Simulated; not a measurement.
# Ta2Cr4O8, PBE +U: a self-consistent calculation at fixed positions

Program: an electronic-structure code (development build), plane waves with its own PAW datasets. The cell is a known structure type with other elements put in, then strained and with its atoms displaced. It was generated, and needn't be a real material.

## Input

Lengths are in Å, energies in eV and positions fractional. Keys for the starting density, mixing and convergence are left out.

```yaml
crystal:
  lattice:
    - [-0.002818, 4.185947, 4.173779]
    - [4.212819, -0.017722, 4.188682]
    - [4.193272, 4.181304, 0.001825]
  atoms:
    - { symbol: Ta, position: [0.128302, 0.122393, 0.135597] }
    - { symbol: Ta, position: [0.892591, 0.853042, 0.867322] }
    - { symbol: Cr, position: [0.511349, 0.492995, 0.484692], spin: 3.0 }
    - { symbol: Cr, position: [0.004507, 0.493546, 0.503421], spin: -3.0 }
    - { symbol: Cr, position: [0.51815, 0.510561, 0.981279], spin: 3.0 }
    - { symbol: Cr, position: [0.468082, 0.011091, 0.508557], spin: -3.0 }
    - { symbol: O, position: [0.242974, 0.282265, 0.276272] }
    - { symbol: O, position: [0.264752, 0.74859, 0.756333] }
    - { symbol: O, position: [0.274615, 0.255972, 0.675176] }
    - { symbol: O, position: [0.744516, 0.285201, 0.732661] }
    - { symbol: O, position: [0.725785, 0.273962, 0.277781] }
    - { symbol: O, position: [0.741862, 0.736588, 0.73057] }
    - { symbol: O, position: [0.278778, 0.731517, 0.232514] }
    - { symbol: O, position: [0.709224, 0.692316, 0.325289] }
kpoints:
  mp_grid: { grid: [4, 4, 4], shift: [0.5, 0.0, 0.5] }
magnetization:
  spin_polarized: true
scf:
  occupations: { method: fermi_dirac }
hamiltonian:
  pseudopotentials: { kind: paw }
  xc: pbe
  hubbard:
    projectors: all-electron-ortho-atomic
    sites: [{ species: Cr, l: d, u_eff: 1.94 }]
total_charge: -1
basis:
  ecutwfc: 420
```

## Result

- Free energy: -37893.9082 eV per cell, -2706.7077 eV per atom (its zero depends on the PAW datasets)
- Energy extrapolated to zero smearing: -37893.7674 eV per cell
- Valence electrons: 131
- k-points at the start of the run: 32
- Spin: collinear
- Total spin moment of the cell: about -1.4 μB

Electrons near each atom are the smooth valence density's integral over a sphere (radii in Å: Ta 1.40, Cr 1.40, O 0.95). The spheres may overlap, only waves up to 11 Å⁻¹ are summed, and the values aren't ionic charges. The spin moments are the program's own, from other spheres that don't overlap.

| Atom | Electrons | Spin moment, μB |
|---|---|---|
| Ta 1 | 11.72 | -0.17 |
| Ta 2 | 11.85 | -0.06 |
| Cr 3 | 15.13 | 2.08 |
| Cr 4 | 14.55 | -2.50 |
| Cr 5 | 14.21 | 2.67 |
| Cr 6 | 14.51 | -2.49 |
| O 7 | 5.89 | 0.00 |
| O 8 | 5.93 | -0.02 |
| O 9 | 5.93 | -0.01 |
| O 10 | 5.81 | -0.03 |
| O 11 | 5.88 | -0.02 |
| O 12 | 5.89 | -0.01 |
| O 13 | 5.86 | -0.02 |
| O 14 | 5.91 | 0.01 |

Long-wave Fourier components of the smooth valence density, as its integral over the cell times exp(-iG·r), in electrons:

| h k l | d, Å | Re | Im |
|---|---|---|---|
| 0 1 0 | 4.861 | -16.9 | -0.20 |
| 1 0 0 | 4.838 | -13.5 | -1.44 |
| 1 1 1 | 4.834 | 12.9 | -0.69 |
| 0 0 1 | 4.831 | -17.7 | 1.10 |
| 0 1 1 | 4.204 | -2.12 | 7.16 |
| 1 0 1 | 4.192 | -0.59 | 1.50 |
| 1 1 0 | 4.180 | 0.74 | -7.47 |
| 1 -1 0 | 2.977 | 13.5 | -6.00 |
| 1 2 1 | 2.970 | -12.9 | -1.61 |
| 0 1 -1 | 2.965 | 15.0 | 3.34 |
| 1 1 2 | 2.961 | -14.6 | 4.79 |
| 1 0 -1 | 2.958 | 14.4 | -0.26 |
| 2 1 1 | 2.956 | -12.5 | -2.86 |
| 0 2 1 | 2.541 | -22.2 | -2.65 |

This state isn't known to be the ground state.
